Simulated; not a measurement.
# Re2Ga2Si2, a composed functional: a self-consistent calculation at fixed positions

Program: an electronic-structure code (development build), plane waves with its own PAW datasets. The cell is strained, with displaced atoms. It was generated, and needn't be a real material.

## Input

Lengths are in Å, energies in eV and positions fractional. Keys for the starting density, mixing and convergence are left out.

```yaml
crystal:
  lattice:
    - [3.091119, -0.012948, -0.00406]
    - [-0.012948, 3.112738, -0.003269]
    - [-0.010237, -0.008243, 7.845898]
  atoms:
    - { symbol: Re, position: [0.722555, 0.773095, 0.735113] }
    - { symbol: Re, position: [0.27402, 0.258177, 0.276638] }
    - { symbol: Ga, position: [0.246952, 0.25851, 0.921094] }
    - { symbol: Ga, position: [0.785915, 0.731755, 0.0711] }
    - { symbol: Si, position: [0.724511, 0.76237, 0.41226] }
    - { symbol: Si, position: [0.331122, 0.211587, 0.579224] }
kpoints:
  mp_grid: { grid: [4, 4, 1], shift: [0, 0, 0] }
magnetization:
  spin_polarized: false
scf:
  occupations: { method: fermi_dirac, width: 0.0483 }
hamiltonian:
  pseudopotentials: { kind: paw }
  xc: { preset: r2scan0, exx: 0.392 }
basis:
  ecutwfc: 500
```

## Result

The hybrid ran on the mesh above. Its free energy and density were then corrected to a 6×6×3 mesh, by adding the change that an r2SCAN run showed between the two meshes.

- Free energy: -30605.1763 eV per cell, -5100.8627 eV per atom (its zero depends on the PAW datasets)
- Valence electrons: 64
- k-points at the start of the run: 10
- Spin: not polarised

Electrons near each atom are the smooth valence density's integral over a sphere (radii in Å: Re 1.40, Ga 1.40, Si 1.40). The spheres may overlap, only waves up to 11 Å⁻¹ are summed, and the values aren't ionic charges.

| Atom | Electrons |
|---|---|
| Re 1 | 14.24 |
| Re 2 | 14.21 |
| Ga 3 | 12.74 |
| Ga 4 | 12.64 |
| Si 5 | 4.44 |
| Si 6 | 4.49 |

Long-wave Fourier components of the smooth valence density, as its integral over the cell times exp(-iG·r), in electrons:

| h k l | d, Å | Re | Im |
|---|---|---|---|
| 0 0 1 | 7.846 | 12.3 | 0.53 |
| 0 0 2 | 3.923 | -6.15 | 2.22 |
| 0 1 0 | 3.113 | -0.33 | -0.10 |
| 1 0 0 | 3.091 | -1.41 | -0.13 |
| 0 1 -1 | 2.895 | 5.05 | -1.13 |
| 0 1 1 | 2.891 | -8.39 | 2.63 |
| 1 0 -1 | 2.878 | 9.52 | 1.63 |
| 1 0 1 | 2.873 | -3.77 | -0.64 |
| 0 0 3 | 2.615 | 8.06 | -0.43 |
| 0 1 -2 | 2.441 | -16.8 | 0.39 |
| 0 1 2 | 2.436 | 14.1 | 0.38 |
| 1 0 -2 | 2.431 | -12.3 | 1.53 |
| 1 0 2 | 2.425 | 18.3 | -0.98 |
| 1 -1 0 | 2.203 | 25.3 | -0.90 |

This state isn't known to be the ground state.
